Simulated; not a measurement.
# Hg2Ca2As2, a composed functional: a self-consistent calculation at fixed positions

Program: an electronic-structure code (development build), plane waves with its own PAW datasets. The cell is a known structure type with other elements put in, then strained and with its atoms displaced. It was generated, and needn't be a real material.

## Input

Lengths are in Å, energies in eV and positions fractional. Keys for the starting density, mixing and convergence are left out.

```yaml
crystal:
  lattice:
    - [4.773472, 0.001085, -0.008304]
    - [-2.385796, 4.042413, 0.038597]
    - [-0.012462, 0.059688, 7.048301]
  atoms:
    - { symbol: Hg, position: [0.360939, 0.679348, 0.280079] }
    - { symbol: Hg, position: [0.673171, 0.349659, 0.801124] }
    - { symbol: Ca, position: [0.944085, 0.96269, 0.928034] }
    - { symbol: Ca, position: [0.001145, 0.94777, 0.501339] }
    - { symbol: As, position: [0.291579, 0.607653, 0.794689] }
    - { symbol: As, position: [0.681116, 0.300469, 0.259802] }
kpoints:
  mp_grid: { grid: [5, 5, 3], shift: [0.0, 0.5, 0.5] }
magnetization:
  spin_polarized: false
scf:
  occupations: { method: fermi_dirac, width: 0.0359 }
  lower_state_search: "off"
hamiltonian:
  pseudopotentials: { kind: paw }
  xc: { exchange: pbe, correlation: pbe }
basis:
  ecutwfc: 420
```

## Result

- Free energy: -40974.0653 eV per cell, -6829.0109 eV per atom (its zero depends on the PAW datasets)
- Energy extrapolated to zero smearing: -40974.0559 eV per cell
- Valence electrons: 90
- k-points at the start of the run: 38
- Spin: not polarised

Electrons near each atom are the smooth valence density's integral over a sphere (radii in Å: Hg 1.40, Ca 1.40, As 1.40). The spheres may overlap, only waves up to 11 Å⁻¹ are summed, and the values aren't ionic charges.

| Atom | Electrons |
|---|---|
| Hg 1 | 18.69 |
| Hg 2 | 18.83 |
| Ca 3 | 8.69 |
| Ca 4 | 8.47 |
| As 5 | 14.19 |
| As 6 | 14.04 |

Long-wave Fourier components of the smooth valence density, as its integral over the cell times exp(-iG·r), in electrons:

| h k l | d, Å | Re | Im |
|---|---|---|---|
| 0 0 1 | 7.048 | 4.44 | 2.78 |
| 1 0 0 | 4.111 | -11.6 | 3.47 |
| 1 -1 0 | 4.110 | -13.3 | 1.57 |
| 0 1 0 | 4.043 | -15.2 | 1.40 |
| 1 -1 -1 | 3.568 | -8.84 | -6.82 |
| 1 0 1 | 3.560 | -4.86 | 11.7 |
| 1 0 -1 | 3.543 | 1.18 | -2.84 |
| 0 1 1 | 3.533 | 1.33 | -8.14 |
| 1 -1 1 | 3.532 | 4.98 | 6.10 |
| 0 0 2 | 3.524 | -34.4 | 25.9 |
| 0 1 -1 | 3.481 | -9.39 | -0.14 |
| 1 -1 -2 | 2.691 | 28.2 | -0.03 |
| 1 0 2 | 2.683 | 24.3 | -3.53 |
| 0 1 2 | 2.679 | 25.3 | -2.11 |

This state isn't known to be the ground state.
